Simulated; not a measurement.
# U, r2SCAN: a self-consistent calculation at fixed positions

Program: an electronic-structure code (development build), plane waves with its own PAW datasets. The cell is a known structure type with other elements put in, at an estimated volume. It was generated, and needn't be a real material.

## Input

Lengths are in Å, energies in eV and positions fractional. Keys for the starting density, mixing and convergence are left out.

```yaml
crystal:
  lattice:
    - [0.0, 2.354145, 2.354145]
    - [2.354145, 0.0, 2.354145]
    - [2.354145, 2.354145, 0.0]
  atoms:
    - { symbol: U, position: [0.0, 0.0, 0.0] }
kpoints:
  mp_grid: { grid: [7, 7, 7], shift: [0.0, 0.0, 0.0] }
magnetization:
  spin_polarized: false
scf:
  occupations: { method: fermi_dirac, width: 0.1275 }
  lower_state_search: standard
hamiltonian:
  pseudopotentials: { kind: paw }
  xc: r2scan
basis:
  ecutwfc: 500
```

## Result

- Free energy: -14098.3663 eV per cell, -14098.3663 eV per atom (its zero depends on the PAW datasets)
- Energy extrapolated to zero smearing: -14098.2498 eV per cell
- Valence electrons: 14
- k-points at the start of the run: 20
- Spin: not polarised

Electrons near each atom are the smooth valence density's integral over a sphere (radii in Å: U 1.40). The spheres may overlap, only waves up to 11 Å⁻¹ are summed, and the values aren't ionic charges.

| Atom | Electrons |
|---|---|
| U 1 | 11.02 |

Long-wave Fourier components of the smooth valence density, as the integral over the cell of the density times exp(-iG·r), in electrons:

| h k l | d, Å | Re | Im |
|---|---|---|---|
| 0 0 1 | 2.718 | 4.46 | 0.00 |
| 0 1 0 | 2.718 | 4.46 | 0.00 |
| 1 0 0 | 2.718 | 4.46 | 0.00 |
| 1 1 1 | 2.718 | 4.46 | 0.00 |
| 0 1 1 | 2.354 | 3.19 | 0.00 |
| 1 0 1 | 2.354 | 3.19 | 0.00 |
| 1 1 0 | 2.354 | 3.19 | 0.00 |
| 1 2 1 | 1.665 | 0.84 | 0.00 |
| 2 1 1 | 1.665 | 0.84 | 0.00 |
| 0 1 -1 | 1.665 | 0.84 | 0.00 |
| 1 0 -1 | 1.665 | 0.84 | 0.00 |
| 1 1 2 | 1.665 | 0.84 | 0.00 |
| 1 -1 0 | 1.665 | 0.84 | 0.00 |
| 0 1 2 | 1.420 | 0.02 | 0.00 |

This state isn't known to be the ground state.
